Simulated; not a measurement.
# Br6Ti2P2, PBE: a self-consistent calculation at fixed positions

Program: an electronic-structure code (development build), plane waves with its own PAW datasets. The cell is a known structure type with other elements put in, then strained and with its atoms displaced. It was generated, and needn't be a real material.

## Input

Lengths are in Å, energies in eV and positions fractional. Keys for the starting density, mixing and convergence are left out.

```yaml
crystal:
  lattice:
    - [3.535266, 6.291419, 0.020323]
    - [-3.550807, 6.300392, 0.068471]
    - [-0.039979, 0.042567, 5.771168]
  atoms:
    - { symbol: Br, position: [0.17227, 0.158054, 0.248271] }
    - { symbol: Br, position: [0.855583, 0.312829, 0.791727] }
    - { symbol: Br, position: [0.666533, 0.138214, 0.221249] }
    - { symbol: Br, position: [0.837855, 0.847687, 0.761743] }
    - { symbol: Br, position: [0.156281, 0.666525, 0.258512] }
    - { symbol: Br, position: [0.292696, 0.872053, 0.743453] }
    - { symbol: Ti, position: [0.996155, 0.015577, 0.00891] }
    - { symbol: Ti, position: [0.999439, 0.001498, 0.50503] }
    - { symbol: P, position: [0.307806, 0.360211, 0.751346] }
    - { symbol: P, position: [0.654609, 0.669993, 0.225653] }
kpoints:
  mp_grid: { grid: [3, 3, 3], shift: [0.5, 0.0, 0.0] }
magnetization:
  spin_polarized: false
scf:
  occupations: { method: fermi_dirac }
  lower_state_search: "off"
hamiltonian:
  pseudopotentials: { kind: paw }
  xc: pbe
basis:
  ecutwfc: 420
```

## Result

- Free energy: -23209.5661 eV per cell, -2320.9566 eV per atom (its zero depends on the PAW datasets)
- Energy extrapolated to zero smearing: -23209.2811 eV per cell
- Valence electrons: 76
- k-points at the start of the run: 14
- Spin: not polarised

Electrons near each atom are the smooth valence density's integral over a sphere (radii in Å: Br 1.40, Ti 1.40, P 1.39). The spheres may overlap, only waves up to 11 Å⁻¹ are summed, and the values aren't ionic charges.

| Atom | Electrons |
|---|---|
| Br 1 | 6.13 |
| Br 2 | 6.26 |
| Br 3 | 6.13 |
| Br 4 | 6.14 |
| Br 5 | 6.09 |
| Br 6 | 6.28 |
| Ti 7 | 11.53 |
| Ti 8 | 11.22 |
| P 9 | 3.77 |
| P 10 | 3.76 |

Long-wave Fourier components of the smooth valence density, as its integral over the cell times exp(-iG·r), in electrons:

| h k l | d, Å | Re | Im |
|---|---|---|---|
| 1 1 0 | 6.295 | 22.2 | -0.02 |
| 0 1 0 | 6.181 | 25.2 | -1.35 |
| 1 0 0 | 6.169 | 25.0 | -1.11 |
| 0 0 1 | 5.770 | 2.95 | -0.31 |
| 1 1 1 | 4.285 | 2.85 | -0.06 |
| 0 1 1 | 4.259 | -1.26 | -1.97 |
| 1 0 -1 | 4.224 | 1.72 | 0.96 |
| 1 1 -1 | 4.224 | -2.23 | -2.01 |
| 1 0 1 | 4.204 | -1.34 | 4.53 |
| 0 1 -1 | 4.178 | 1.32 | -2.51 |
| 1 2 0 | 3.615 | 13.4 | -1.63 |
| 2 1 0 | 3.607 | 13.8 | -0.92 |
| 1 -1 0 | 3.543 | 14.1 | 1.60 |
| 2 2 0 | 3.148 | 2.00 | -1.80 |

This state isn't known to be the ground state.
